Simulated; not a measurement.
# Fe2Ni4S8Rh, PBE: a self-consistent calculation at fixed positions

Program: an electronic-structure code (development build), plane waves with its own PAW datasets. The cell is a crystal's, with a point defect. It was generated, and needn't be a real material.

## Input

Lengths are in Å, energies in eV and positions fractional. Keys for the starting density, mixing and convergence are left out.

```yaml
crystal:
  lattice:
    - [0.087409, 4.811703, 4.816522]
    - [4.844244, 0.064148, 4.839783]
    - [4.860991, 4.851712, 0.047401]
  atoms:
    - { symbol: Fe, position: [0.11875, 0.057951, 0.179241] }
    - { symbol: Fe, position: [0.892626, 0.885094, 0.873619] }
    - { symbol: Ni, position: [0.520172, 0.472895, 0.500427] }
    - { symbol: Ni, position: [0.928455, 0.525781, 0.545586] }
    - { symbol: Ni, position: [0.469931, 0.508067, 0.995538] }
    - { symbol: Ni, position: [0.48203, 0.983306, 0.533783] }
    - { symbol: S, position: [0.27581, 0.269779, 0.247032] }
    - { symbol: S, position: [0.264337, 0.760333, 0.729856] }
    - { symbol: S, position: [0.266186, 0.255445, 0.738554] }
    - { symbol: S, position: [0.70668, 0.261455, 0.780965] }
    - { symbol: S, position: [0.751518, 0.220926, 0.232175] }
    - { symbol: S, position: [0.694516, 0.73344, 0.765972] }
    - { symbol: S, position: [0.268034, 0.686595, 0.264722] }
    - { symbol: S, position: [0.731401, 0.73463, 0.293407] }
    - { symbol: Rh, position: [0.475301, 0.926185, 0.971405] }
kpoints:
  mp_grid: { grid: [4, 3, 3], shift: [0.5, 0.5, 0.5] }
magnetization:
  spin_polarized: false
scf:
  occupations: { method: fermi_dirac }
  lower_state_search: "off"
hamiltonian:
  pseudopotentials: { kind: paw }
  xc: pbe
basis:
  ecutwfc: 420
```

## Result

- Free energy: -45937.3462 eV per cell, -3062.4897 eV per atom (its zero depends on the PAW datasets)
- Energy extrapolated to zero smearing: -45937.1357 eV per cell
- Valence electrons: 169
- k-points at the start of the run: 18
- Spin: not polarised

Electrons near each atom are the smooth valence density's integral over a sphere (radii in Å: Fe 1.40, Ni 1.38, S 1.32, Rh 1.40). The spheres may overlap, only waves up to 11 Å⁻¹ are summed, and the values aren't ionic charges.

| Atom | Electrons |
|---|---|
| Fe 1 | 16.71 |
| Fe 2 | 16.22 |
| Ni 3 | 17.86 |
| Ni 4 | 18.02 |
| Ni 5 | 18.52 |
| Ni 6 | 18.22 |
| S 7 | 5.38 |
| S 8 | 5.68 |
| S 9 | 5.52 |
| S 10 | 5.59 |
| S 11 | 5.44 |
| S 12 | 6.48 |
| S 13 | 5.84 |
| S 14 | 5.46 |
| Rh 15 | 17.47 |

Long-wave Fourier components of the smooth valence density, as its integral over the cell times exp(-iG·r), in electrons:

| h k l | d, Å | Re | Im |
|---|---|---|---|
| 1 1 1 | 5.624 | 10.4 | -7.50 |
| 0 0 1 | 5.551 | -1.79 | 8.49 |
| 0 1 0 | 5.525 | 2.18 | 12.9 |
| 1 0 0 | 5.489 | -32.0 | 0.87 |
| 0 1 1 | 4.808 | 11.1 | 4.73 |
| 1 1 0 | 4.804 | -1.54 | -10.8 |
| 1 0 1 | 4.799 | -15.2 | -13.8 |
| 1 1 2 | 3.434 | -30.0 | 2.88 |
| 1 2 1 | 3.423 | -26.7 | -8.73 |
| 2 1 1 | 3.403 | -18.4 | 9.74 |
| 0 1 -1 | 3.387 | 33.1 | 8.90 |
| 1 0 -1 | 3.374 | 14.3 | -3.25 |
| 1 -1 0 | 3.360 | 14.3 | -9.02 |
| 1 2 2 | 2.929 | -48.7 | -19.6 |

This state isn't known to be the ground state.
